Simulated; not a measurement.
# HfI6Rb2, r2SCAN: a self-consistent calculation at fixed positions

Program: an electronic-structure code (development build), plane waves with its own PAW datasets. The cell is a known structure type with other elements put in, then strained and with its atoms displaced. It was generated, and needn't be a real material.

## Input

Lengths are in Å, energies in eV and positions fractional. Keys for the starting density, mixing and convergence are left out.

```yaml
crystal:
  lattice:
    - [8.215951, 0.143605, 0.220676]
    - [-3.98361, 6.923461, -0.06489]
    - [0.173224, 0.041194, 6.468731]
  atoms:
    - { symbol: Hf, position: [0.998073, 0.004631, 0.995055] }
    - { symbol: I, position: [0.166756, 0.825584, 0.2073] }
    - { symbol: I, position: [0.166073, 0.327247, 0.203219] }
    - { symbol: I, position: [0.664619, 0.835589, 0.209387] }
    - { symbol: I, position: [0.828629, 0.16244, 0.781847] }
    - { symbol: I, position: [0.331585, 0.164142, 0.794259] }
    - { symbol: I, position: [0.832198, 0.663735, 0.785834] }
    - { symbol: Rb, position: [0.337146, 0.667541, 0.69665] }
    - { symbol: Rb, position: [0.675691, 0.335569, 0.310405] }
kpoints:
  mp_grid: { grid: [3, 3, 3], shift: [0.5, 0.0, 0.5] }
magnetization:
  spin_polarized: false
scf:
  occupations: { method: methfessel_paxton, width: 0.294 }
  lower_state_search: "off"
hamiltonian:
  pseudopotentials: { kind: paw }
  xc: r2scan
basis:
  ecutwfc: 500
```

## Result

- Free energy: -67468.2789 eV per cell, -7496.4754 eV per atom (its zero depends on the PAW datasets)
- Energy extrapolated to zero smearing: -67468.2789 eV per cell
- Valence electrons: 146
- k-points at the start of the run: 14
- Spin: not polarised

Electrons near each atom are the smooth valence density's integral over a sphere (radii in Å: Hf 1.40, I 1.40, Rb 1.40). The spheres may overlap, only waves up to 11 Å⁻¹ are summed, and the values aren't ionic charges.

| Atom | Electrons |
|---|---|
| Hf 1 | 24.00 |
| I 2 | 15.17 |
| I 3 | 15.22 |
| I 4 | 15.21 |
| I 5 | 15.20 |
| I 6 | 15.22 |
| I 7 | 15.19 |
| Rb 8 | 7.43 |
| Rb 9 | 7.43 |

Long-wave Fourier components of the smooth valence density, as its integral over the cell times exp(-iG·r), in electrons:

| h k l | d, Å | Re | Im |
|---|---|---|---|
| 1 0 0 | 7.185 | 31.4 | 0.70 |
| 0 1 0 | 6.992 | 31.8 | -0.40 |
| 1 -1 0 | 6.971 | 30.5 | 1.34 |
| 0 0 1 | 6.461 | 40.7 | 1.24 |
| 1 0 1 | 4.935 | 13.8 | -1.62 |
| 1 -1 1 | 4.835 | 40.4 | 2.03 |
| 0 1 1 | 4.773 | 39.5 | 0.21 |
| 0 1 -1 | 4.718 | 14.3 | -1.53 |
| 1 0 -1 | 4.684 | 39.2 | -2.13 |
| 1 -1 -1 | 4.648 | 14.3 | -0.35 |
| 1 1 0 | 4.114 | 6.21 | -0.81 |
| 2 -1 0 | 4.102 | 6.19 | -0.51 |
| 1 -2 0 | 3.994 | 6.21 | 4.25 |
| 2 0 0 | 3.593 | -21.8 | 0.12 |

This state isn't known to be the ground state.
